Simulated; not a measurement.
# CdCsCl3, a composed functional: a self-consistent calculation at fixed positions

Program: an electronic-structure code (development build), plane waves with its own PAW datasets. The cell is a known structure type with other elements put in, at an estimated volume. It was generated, and needn't be a real material.

## Input

Lengths are in Å, energies in eV and positions fractional. Keys for the starting density, mixing and convergence are left out.

```yaml
crystal:
  lattice:
    - [5.428084, 0.0, 0.0]
    - [0.0, 5.428084, 0.0]
    - [0.0, 0.0, 5.428084]
  atoms:
    - { symbol: Cd, position: [0.5, 0.5, 0.5] }
    - { symbol: Cs, position: [0.0, 0.0, 0.0] }
    - { symbol: Cl, position: [0.0, 0.5, 0.5] }
    - { symbol: Cl, position: [0.5, 0.0, 0.5] }
    - { symbol: Cl, position: [0.5, 0.5, 0.0] }
kpoints:
  mp_grid: { grid: [2, 2, 2], shift: [0, 0, 0] }
magnetization:
  spin_polarized: false
scf:
  occupations: { method: fermi_dirac }
hamiltonian:
  pseudopotentials: { kind: paw }
  xc: { exchange: pbe, correlation: pbe, exx: { coeff: 0.374 } }
basis:
  ecutwfc: 420
```

## Result

The hybrid ran on the mesh above. Its free energy and density were then corrected to a 4×4×4 mesh, by adding the change that a PBE run showed between the two meshes.

- Free energy: -17186.0813 eV per cell, -3437.2163 eV per atom (its zero depends on the PAW datasets)
- Valence electrons: 50
- k-points at the start of the run: 4
- Spin: not polarised

Electrons near each atom are the smooth valence density's integral over a sphere (radii in Å: Cd 1.40, Cs 1.40, Cl 1.28). The spheres may overlap, only waves up to 11 Å⁻¹ are summed, and the values aren't ionic charges.

| Atom | Electrons |
|---|---|
| Cd 1 | 18.41 |
| Cs 2 | 6.68 |
| Cl 3 | 6.22 |
| Cl 4 | 6.22 |
| Cl 5 | 6.22 |

Long-wave Fourier components of the smooth valence density, as its integral over the cell times exp(-iG·r), in electrons:

| h k l | d, Å | Re | Im |
|---|---|---|---|
| 0 0 1 | 5.428 | -16.8 | 0.00 |
| 0 1 0 | 5.428 | -16.8 | 0.00 |
| 1 0 0 | 5.428 | -16.8 | 0.00 |
| 0 1 1 | 3.838 | 15.0 | 0.00 |
| 0 1 -1 | 3.838 | 15.0 | 0.00 |
| 1 0 1 | 3.838 | 15.0 | 0.00 |
| 1 0 -1 | 3.838 | 15.0 | 0.00 |
| 1 1 0 | 3.838 | 15.0 | 0.00 |
| 1 -1 0 | 3.838 | 15.0 | 0.00 |
| 1 1 1 | 3.134 | 0.75 | 0.00 |
| 1 1 -1 | 3.134 | 0.75 | 0.00 |
| 1 -1 1 | 3.134 | 0.75 | 0.00 |
| 1 -1 -1 | 3.134 | 0.75 | 0.00 |
| 0 0 2 | 2.714 | 23.9 | 0.00 |

This state isn't known to be the ground state.
